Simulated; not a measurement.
# Ho2O2Cl2, PBE: a self-consistent calculation at fixed positions

Program: an electronic-structure code (development build), plane waves with its own PAW datasets. The cell is strained, with displaced atoms. It was generated, and needn't be a real material.

## Input

Lengths are in Å, energies in eV and positions fractional. Keys for the starting density, mixing and convergence are left out.

```yaml
crystal:
  lattice:
    - [3.863941, 0.024645, 0.060813]
    - [0.024645, 4.074352, -0.091707]
    - [0.103131, -0.155523, 6.608467]
  atoms:
    - { symbol: Ho, position: [0.006205, 0.509102, 0.157218] }
    - { symbol: Ho, position: [0.513884, 0.005802, 0.815041] }
    - { symbol: O, position: [0.98576, 0.016494, 0.985381] }
    - { symbol: O, position: [0.494019, 0.507147, 0.020409] }
    - { symbol: Cl, position: [0.979149, 0.475643, 0.620678] }
    - { symbol: Cl, position: [0.485874, 0.011935, 0.369586] }
kpoints:
  mp_grid: { grid: [5, 5, 3], shift: [0.5, 0.5, 0.5] }
magnetization:
  spin_polarized: false
scf:
  occupations: { method: fermi_dirac }
  lower_state_search: "off"
hamiltonian:
  pseudopotentials: { kind: paw }
  xc: pbe
basis:
  ecutwfc: 420
```

## Result

- Free energy: -25938.5767 eV per cell, -4323.0961 eV per atom (its zero depends on the PAW datasets)
- Energy extrapolated to zero smearing: -25937.9215 eV per cell
- Valence electrons: 68
- k-points at the start of the run: 38
- Spin: not polarised

Electrons near each atom are the smooth valence density's integral over a sphere (radii in Å: Ho 1.40, O 0.95, Cl 1.28). The spheres may overlap, only waves up to 11 Å⁻¹ are summed, and the values aren't ionic charges.

| Atom | Electrons |
|---|---|
| Ho 1 | 19.05 |
| Ho 2 | 18.90 |
| O 3 | 5.69 |
| O 4 | 5.70 |
| Cl 5 | 6.24 |
| Cl 6 | 6.24 |

Long-wave Fourier components of the smooth valence density, as its integral over the cell times exp(-iG·r), in electrons:

| h k l | d, Å | Re | Im |
|---|---|---|---|
| 0 0 1 | 6.601 | 20.5 | 1.05 |
| 0 1 0 | 4.071 | 0.06 | -1.08 |
| 1 0 0 | 3.862 | 0.00 | 1.23 |
| 0 1 -1 | 3.539 | -3.64 | -20.5 |
| 0 1 1 | 3.395 | -0.60 | 21.4 |
| 1 0 1 | 3.381 | -0.24 | -18.2 |
| 0 0 2 | 3.300 | -6.13 | -3.06 |
| 1 0 -1 | 3.288 | 4.37 | 18.6 |
| 1 1 0 | 2.821 | -23.3 | 1.80 |
| 1 -1 0 | 2.783 | -23.4 | 1.15 |
| 0 1 -2 | 2.624 | -4.72 | -27.9 |
| 1 -1 1 | 2.616 | -0.72 | 0.45 |
| 1 1 -1 | 2.602 | 0.39 | 2.70 |
| 1 1 1 | 2.586 | 0.57 | 0.80 |

This state isn't known to be the ground state.
